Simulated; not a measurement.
# In2Ag4Ce2, revPBE: a self-consistent calculation at fixed positions

Program: an electronic-structure code (development build), plane waves with its own PAW datasets. The cell is strained, with displaced atoms. It was generated, and needn't be a real material.

## Input

Lengths are in Å, energies in eV and positions fractional. Keys for the starting density, mixing and convergence are left out.

```yaml
crystal:
  lattice:
    - [-3.59182, 0.000872, 3.595021]
    - [3.605167, -0.015, 3.608368]
    - [-0.015871, 7.061091, -0.014128]
  atoms:
    - { symbol: In, position: [0.012283, 0.009711, 0.506631] }
    - { symbol: In, position: [0.416904, 0.530037, 0.988424] }
    - { symbol: Ag, position: [0.021091, 0.474408, 0.25182] }
    - { symbol: Ag, position: [0.512691, 0.029184, 0.763078] }
    - { symbol: Ag, position: [0.99844, 0.455005, 0.755974] }
    - { symbol: Ag, position: [0.509272, 0.053206, 0.208506] }
    - { symbol: Ce, position: [0.00117, 0.005241, 0.955026] }
    - { symbol: Ce, position: [0.488835, 0.48477, 0.52692] }
kpoints:
  mp_grid: { grid: [4, 4, 3], shift: [0.5, 0.5, 0.5] }
magnetization:
  spin_polarized: false
scf:
  occupations: { method: fermi_dirac, width: 0.0161 }
  lower_state_search: "off"
hamiltonian:
  pseudopotentials: { kind: paw }
  xc: revpbe
basis:
  ecutwfc: 420
```

## Result

- Free energy: -54758.4782 eV per cell, -6844.8098 eV per atom (its zero depends on the PAW datasets)
- Energy extrapolated to zero smearing: -54758.4697 eV per cell
- Valence electrons: 126
- k-points at the start of the run: 24
- Spin: not polarised

Electrons near each atom are the smooth valence density's integral over a sphere (radii in Å: In 1.40, Ag 1.40, Ce 1.40). The spheres may overlap, only waves up to 11 Å⁻¹ are summed, and the values aren't ionic charges.

| Atom | Electrons |
|---|---|
| In 1 | 11.44 |
| In 2 | 11.52 |
| Ag 3 | 18.06 |
| Ag 4 | 18.21 |
| Ag 5 | 18.26 |
| Ag 6 | 18.03 |
| Ce 7 | 9.43 |
| Ce 8 | 9.33 |

Long-wave Fourier components of the smooth valence density, as its integral over the cell times exp(-iG·r), in electrons:

| h k l | d, Å | Re | Im |
|---|---|---|---|
| 0 0 1 | 7.061 | 6.15 | 6.27 |
| 0 1 0 | 5.101 | -0.08 | -15.2 |
| 1 0 0 | 5.082 | 1.33 | -6.44 |
| 0 1 -1 | 4.146 | -0.61 | -0.77 |
| 1 0 1 | 4.125 | -11.0 | -2.97 |
| 1 0 -1 | 4.124 | -6.94 | -3.46 |
| 0 1 1 | 4.123 | -1.00 | 3.09 |
| 1 1 0 | 3.602 | -25.8 | 7.04 |
| 1 -1 0 | 3.598 | -27.7 | 8.14 |
| 0 0 2 | 3.530 | -26.6 | -1.61 |
| 1 1 -1 | 3.213 | -9.64 | 1.26 |
| 1 -1 1 | 3.212 | -9.02 | 6.89 |
| 1 1 1 | 3.203 | -0.26 | 6.94 |
| 1 -1 -1 | 3.200 | -4.51 | 2.41 |

This state isn't known to be the ground state.
